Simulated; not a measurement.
# Yb2Ir4, a composed functional: a self-consistent calculation at fixed positions

Program: an electronic-structure code (development build), plane waves with its own PAW datasets. The cell is a known structure type with other elements put in, then strained and with its atoms displaced. It was generated, and needn't be a real material.

## Input

Lengths are in Å, energies in eV and positions fractional. Keys for the starting density, mixing and convergence are left out.

```yaml
crystal:
  lattice:
    - [-0.083654, 3.682254, 3.592732]
    - [3.808388, -0.092246, 3.601323]
    - [3.888435, 3.770892, -0.172293]
  atoms:
    - { symbol: Yb, position: [0.005462, 0.983917, 0.030646] }
    - { symbol: Yb, position: [0.263634, 0.220316, 0.292275] }
    - { symbol: Ir, position: [0.638609, 0.560306, 0.661764] }
    - { symbol: Ir, position: [0.167282, 0.570376, 0.59861] }
    - { symbol: Ir, position: [0.636706, 0.586174, 0.160925] }
    - { symbol: Ir, position: [0.681325, 0.134366, 0.629572] }
kpoints:
  mp_grid: { grid: [4, 4, 4], shift: [0.0, 0.5, 0.5] }
magnetization:
  spin_polarized: false
scf:
  occupations: { method: fermi_dirac, width: 0.0783 }
  lower_state_search: "off"
hamiltonian:
  pseudopotentials: { kind: paw }
  xc: { exchange: { rpbe: 0.25, pbe: 0.75 }, correlation: pbesol }
basis:
  ecutwfc: 420
```

## Result

- Free energy: -75441.1805 eV per cell, -12573.5301 eV per atom (its zero depends on the PAW datasets)
- Energy extrapolated to zero smearing: -75441.0720 eV per cell
- Valence electrons: 116
- k-points at the start of the run: 32
- Spin: not polarised

Electrons near each atom are the smooth valence density's integral over a sphere (radii in Å: Yb 1.40, Ir 1.40). The spheres may overlap, only waves up to 11 Å⁻¹ are summed, and the values aren't ionic charges.

| Atom | Electrons |
|---|---|
| Yb 1 | 22.16 |
| Yb 2 | 22.23 |
| Ir 3 | 16.40 |
| Ir 4 | 16.22 |
| Ir 5 | 16.18 |
| Ir 6 | 16.40 |

Long-wave Fourier components of the smooth valence density, as its integral over the cell times exp(-iG·r), in electrons:

| h k l | d, Å | Re | Im |
|---|---|---|---|
| 0 0 1 | 4.497 | -5.59 | -5.58 |
| 0 1 0 | 4.373 | -3.34 | -9.91 |
| 1 0 0 | 4.353 | 2.03 | 0.17 |
| 1 1 1 | 4.227 | 2.35 | 2.62 |
| 0 1 1 | 3.888 | 8.93 | 1.49 |
| 1 0 1 | 3.769 | -2.83 | 3.15 |
| 1 1 0 | 3.677 | 9.59 | -0.88 |
| 1 0 -1 | 2.731 | 30.7 | 6.07 |
| 1 -1 0 | 2.710 | 30.4 | -5.45 |
| 1 1 2 | 2.703 | 27.2 | -7.99 |
| 0 1 -1 | 2.699 | 27.4 | 14.2 |
| 1 2 1 | 2.616 | 30.3 | 6.31 |
| 2 1 1 | 2.571 | 26.3 | -12.9 |
| 0 1 2 | 2.364 | 24.8 | 21.1 |

This state isn't known to be the ground state.
